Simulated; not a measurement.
# RhLiO2, a composed functional: a self-consistent calculation at fixed positions

Program: an electronic-structure code (development build), plane waves with its own PAW datasets. The cell is strained, with displaced atoms. It was generated, and needn't be a real material.

## Input

Lengths are in Å, energies in eV and positions fractional. Keys for the starting density, mixing and convergence are left out.

```yaml
crystal:
  lattice:
    - [2.915495, 0.080008, 0.017887]
    - [-1.388458, 2.535736, 0.031686]
    - [-1.40642, 0.892624, 4.673519]
  atoms:
    - { symbol: Rh, position: [0.903184, 0.961602, 0.009055], spin: 1.0 }
    - { symbol: Li, position: [0.480113, 0.505839, 0.460523] }
    - { symbol: O, position: [0.356717, 0.825238, 0.757111] }
    - { symbol: O, position: [0.755982, 0.302477, 0.241122] }
kpoints:
  mp_grid: { grid: [4, 4, 2], shift: [0, 0, 0] }
magnetization:
  spin_polarized: true
scf:
  occupations: { method: fermi_dirac }
hamiltonian:
  pseudopotentials: { kind: paw }
  xc: { exchange: pbesol, correlation: pbesol, exx: { coeff: 0.15 } }
basis:
  ecutwfc: 420
```

## Result

The hybrid ran on the mesh above. Its free energy and density were then corrected to a 7×7×4 mesh, by adding the change that a PBEsol run showed between the two meshes.

- Free energy: -7675.6208 eV per cell, -1918.9052 eV per atom (its zero depends on the PAW datasets)
- Valence electrons: 32
- k-points at the start of the run: 20
- Spin: collinear, with every site's spin moment under 0.01 μB

Electrons near each atom are the smooth valence density's integral over a sphere (radii in Å: Rh 1.40, Li 1.40, O 0.95). The spheres may overlap, only waves up to 11 Å⁻¹ are summed, and the values aren't ionic charges.

| Atom | Electrons |
|---|---|
| Rh 1 | 17.50 |
| Li 2 | 3.86 |
| O 3 | 5.86 |
| O 4 | 5.86 |

Long-wave Fourier components of the smooth valence density, as the integral over the cell of the density times exp(-iG·r), in electrons:

| h k l | d, Å | Re | Im |
|---|---|---|---|
| 0 0 1 | 4.667 | 11.9 | -1.34 |
| 1 0 0 | 2.563 | 3.43 | 5.79 |
| 0 1 0 | 2.516 | 7.55 | 1.93 |
| 1 -1 -1 | 2.442 | 7.75 | 3.77 |
| 0 1 1 | 2.439 | 3.28 | 4.92 |
| 1 0 -1 | 2.413 | 1.58 | 7.66 |
| 0 0 2 | 2.333 | 2.51 | -0.28 |
| 1 -1 0 | 2.331 | 2.33 | 2.93 |
| 1 0 1 | 2.110 | 13.3 | 2.25 |
| 0 1 -1 | 2.042 | 13.7 | -0.81 |
| 1 -1 -2 | 2.028 | 13.5 | 2.91 |
| 0 1 2 | 1.924 | 4.20 | 0.51 |
| 1 0 -2 | 1.880 | 4.33 | 4.08 |
| 1 -1 1 | 1.850 | 2.89 | 1.19 |

This state isn't known to be the ground state.
